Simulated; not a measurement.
# MnCrGaRh, PBE: a self-consistent calculation at fixed positions

Program: an electronic-structure code (development build), plane waves with its own PAW datasets. The cell is a known structure type with other elements put in, at an estimated volume. It was generated, and needn't be a real material.

## Input

Lengths are in Å, energies in eV and positions fractional. Keys for the starting density, mixing and convergence are left out.

```yaml
crystal:
  lattice:
    - [3.86172175, 0.0, 0.0]
    - [0.0, 3.86172175, 0.0]
    - [0.0, 0.0, 3.86172175]
  atoms:
    - { symbol: Mn, position: [0.0, 0.0, 0.0], spin: 3.78, spin_axis: [0.0, 0.0, 1.0] }
    - { symbol: Cr, position: [0.0, 0.5, 0.5], spin: 2.52, spin_axis: [0.86603, 0.0, 0.5] }
    - { symbol: Ga, position: [0.5, 0.0, 0.5] }
    - { symbol: Rh, position: [0.5, 0.5, 0.0] }
kpoints:
  mp_grid: { grid: [5, 5, 5], shift: [0.5, 0.5, 0.5] }
magnetization:
  noncollinear: true
  spin_orbit: false
scf:
  occupations: { method: fermi_dirac }
hamiltonian:
  pseudopotentials: { kind: paw }
  xc: pbe
basis:
  ecutwfc: 420
```

## Result

The moments were held by a constraint that the input above leaves out: spin_locking {"lock_directions": true}.

- Free energy: -17462.7852 eV per cell, -4365.6963 eV per atom (its zero depends on the PAW datasets)
- Energy extrapolated to zero smearing: -17462.7139 eV per cell
- Valence electrons: 59
- k-points at the start of the run: 27
- Spin: spinor wavefunctions
- Total spin moment of the cell: about (2.5, 0.0, 4.8) μB

Electrons near each atom are the smooth valence density's integral over a sphere (radii in Å: Mn 1.40, Cr 1.40, Ga 1.40, Rh 1.40). The spheres may overlap, only waves up to 11 Å⁻¹ are summed, and the values aren't ionic charges. The spin moments are the program's own, under a smooth weight round each atom that overlaps its neighbours', so an atom can show some of a neighbour's spin and they needn't add up to the total.

| Atom | Electrons | Spin moment (x, y, z), μB |
|---|---|---|
| Mn 1 | 14.44 | 0.02, 0.00, 2.99 |
| Cr 2 | 13.34 | 2.12, 0.00, 1.24 |
| Ga 3 | 12.30 | 0.00, 0.00, -0.01 |
| Rh 4 | 16.34 | 0.11, 0.00, 0.21 |

Long-wave Fourier components of the smooth valence density, as its integral over the cell times exp(-iG·r), in electrons:

| h k l | d, Å | Re | Im |
|---|---|---|---|
| 0 0 1 | 3.862 | 3.52 | 0.00 |
| 0 1 0 | 3.862 | -1.49 | 0.00 |
| 1 0 0 | 3.862 | -0.32 | 0.00 |
| 0 1 1 | 2.731 | 0.06 | 0.00 |
| 0 1 -1 | 2.731 | 0.06 | 0.00 |
| 1 0 1 | 2.731 | -0.23 | 0.00 |
| 1 0 -1 | 2.731 | -0.23 | 0.00 |
| 1 1 0 | 2.731 | 2.20 | 0.00 |
| 1 -1 0 | 2.731 | 2.20 | 0.00 |
| 1 1 1 | 2.230 | 30.9 | 0.00 |
| 1 1 -1 | 2.230 | 30.9 | 0.00 |
| 1 -1 1 | 2.230 | 30.9 | 0.00 |
| 1 -1 -1 | 2.230 | 30.9 | 0.00 |
| 0 0 2 | 1.931 | 26.6 | 0.00 |
